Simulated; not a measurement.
# Hg2F4, r2SCAN: a self-consistent calculation at fixed positions

Program: an electronic-structure code (development build), plane waves with its own PAW datasets. The cell is strained, with displaced atoms. It was generated, and needn't be a real material.

## Input

Lengths are in Å, energies in eV and positions fractional. Keys for the starting density, mixing and convergence are left out.

```yaml
crystal:
  lattice:
    - [-2.880381, 0.074272, 2.828404]
    - [2.787984, 0.079303, 2.736007]
    - [0.005031, 5.435716, 0.153576]
  atoms:
    - { symbol: Hg, position: [0.008648, 0.014162, 0.989808] }
    - { symbol: Hg, position: [0.515451, 0.484499, 0.498206] }
    - { symbol: F, position: [0.998922, 0.512137, 0.234574] }
    - { symbol: F, position: [0.499854, 0.995418, 0.74763] }
    - { symbol: F, position: [0.013055, 0.506755, 0.755713] }
    - { symbol: F, position: [0.489048, 0.000619, 0.254137] }
kpoints:
  mp_grid: { grid: [5, 5, 4], shift: [0.0, 0.0, 0.0] }
magnetization:
  spin_polarized: false
scf:
  occupations: { method: gaussian, width: 0.248 }
  lower_state_search: "off"
hamiltonian:
  pseudopotentials: { kind: paw }
  xc: r2scan
total_charge: -1
basis:
  ecutwfc: 500
```

## Result

- Free energy: -30882.7985 eV per cell, -5147.1331 eV per atom (its zero depends on the PAW datasets)
- Energy extrapolated to zero smearing: -30882.7799 eV per cell
- Valence electrons: 69
- k-points at the start of the run: 51
- Spin: not polarised

Electrons near each atom are the smooth valence density's integral over a sphere (radii in Å: Hg 1.40, F 0.96). The spheres may overlap, only waves up to 11 Å⁻¹ are summed, and the values aren't ionic charges.

| Atom | Electrons |
|---|---|
| Hg 1 | 18.50 |
| Hg 2 | 18.50 |
| F 3 | 6.73 |
| F 4 | 6.73 |
| F 5 | 6.73 |
| F 6 | 6.72 |

Long-wave Fourier components of the smooth valence density, as its integral over the cell times exp(-iG·r), in electrons:

| h k l | d, Å | Re | Im |
|---|---|---|---|
| 0 0 1 | 5.429 | 0.56 | 0.91 |
| 1 0 0 | 4.034 | 0.03 | -0.24 |
| 0 1 0 | 3.903 | 0.02 | -1.88 |
| 1 0 1 | 3.299 | 28.0 | -1.03 |
| 0 1 1 | 3.233 | 25.5 | 1.11 |
| 1 0 -1 | 3.180 | 26.9 | -2.94 |
| 0 1 -1 | 3.109 | 24.7 | -0.78 |
| 1 -1 0 | 2.833 | 2.34 | -2.35 |
| 1 1 0 | 2.778 | 2.32 | -1.15 |
| 0 0 2 | 2.715 | 2.21 | 1.21 |
| 1 1 1 | 2.531 | -0.93 | -0.90 |
| 1 -1 -1 | 2.515 | 0.87 | 1.88 |
| 1 -1 1 | 2.508 | -1.41 | 2.93 |
| 1 1 -1 | 2.419 | -0.22 | -1.92 |

This state isn't known to be the ground state.
